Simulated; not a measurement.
# Pt4Si4Tm2, LDA: a self-consistent calculation at fixed positions

Program: an electronic-structure code (development build), plane waves with its own PAW datasets. The cell is a slab in vacuum. It was generated, and needn't be a real material.

## Input

Lengths are in Å, energies in eV and positions fractional. Keys for the starting density, mixing and convergence are left out.

```yaml
crystal:
  lattice:
    - [4.208058, 0.0, 0.0]
    - [0.014709, 4.136881, 0.0]
    - [0.0, 0.0, 25.89584607]
  atoms:
    - { symbol: Pt, position: [0.211695, 0.680423, 0.4764015] }
    - { symbol: Pt, position: [0.751807, 0.196283, 0.66876671] }
    - { symbol: Pt, position: [0.729094, 0.200303, 0.474721] }
    - { symbol: Pt, position: [0.227726, 0.673603, 0.67176203] }
    - { symbol: Si, position: [0.701804, 0.690245, 0.42874318] }
    - { symbol: Si, position: [0.237684, 0.197738, 0.6244943] }
    - { symbol: Si, position: [0.701808, 0.674131, 0.32823797] }
    - { symbol: Si, position: [0.229893, 0.180348, 0.52672483] }
    - { symbol: Tm, position: [0.211408, 0.186481, 0.37729711] }
    - { symbol: Tm, position: [0.735274, 0.691003, 0.57122628] }
kpoints:
  mp_grid: { grid: [4, 4, 1], shift: [0.5, 0.0, 0.0] }
magnetization:
  spin_polarized: false
scf:
  occupations: { method: fermi_dirac }
  lower_state_search: "off"
hamiltonian:
  pseudopotentials: { kind: paw }
  xc: lda
efield:
  axis: 3
  dipole_correction: true
  amplitude: 0.161
basis:
  ecutwfc: 420
```

## Result

- Free energy: -76783.1658 eV per cell, -7678.3166 eV per atom (its zero depends on the PAW datasets)
- Energy extrapolated to zero smearing: -76782.7208 eV per cell
- Valence electrons: 134
- k-points at the start of the run: 8
- Spin: not polarised

Electrons near each atom are the smooth valence density's integral over a sphere (radii in Å: Pt 1.40, Si 1.40, Tm 1.40). The spheres may overlap, only waves up to 11 Å⁻¹ are summed, and the values aren't ionic charges.

| Atom | Electrons |
|---|---|
| Pt 1 | 17.25 |
| Pt 2 | 16.94 |
| Pt 3 | 17.25 |
| Pt 4 | 16.93 |
| Si 5 | 3.83 |
| Si 6 | 3.86 |
| Si 7 | 2.90 |
| Si 8 | 3.71 |
| Tm 9 | 20.80 |
| Tm 10 | 20.84 |

Long-wave Fourier components of the smooth valence density, as its integral over the cell times exp(-iG·r), in electrons:

| h k l | d, Å | Re | Im |
|---|---|---|---|
| 0 0 1 | 25.896 | -102 | 18.1 |
| 0 0 2 | 12.948 | 32.9 | -12.9 |
| 0 0 3 | 8.632 | 15.2 | -11.0 |
| 0 0 4 | 6.474 | -15.0 | 26.7 |
| 0 0 5 | 5.179 | -12.2 | -16.6 |
| 0 0 6 | 4.316 | 27.4 | -6.60 |
| 1 0 0 | 4.208 | 5.45 | 0.83 |
| 1 0 1 | 4.154 | -19.4 | -4.76 |
| 1 0 -1 | 4.154 | 12.3 | -2.32 |
| 0 1 0 | 4.137 | -3.12 | -1.16 |
| 0 1 1 | 4.085 | -11.7 | -9.08 |
| 0 1 -1 | 4.085 | 17.8 | 5.95 |
| 1 0 2 | 4.002 | 25.7 | 12.7 |
| 1 0 -2 | 4.002 | -26.6 | 6.40 |

This state isn't known to be the ground state.
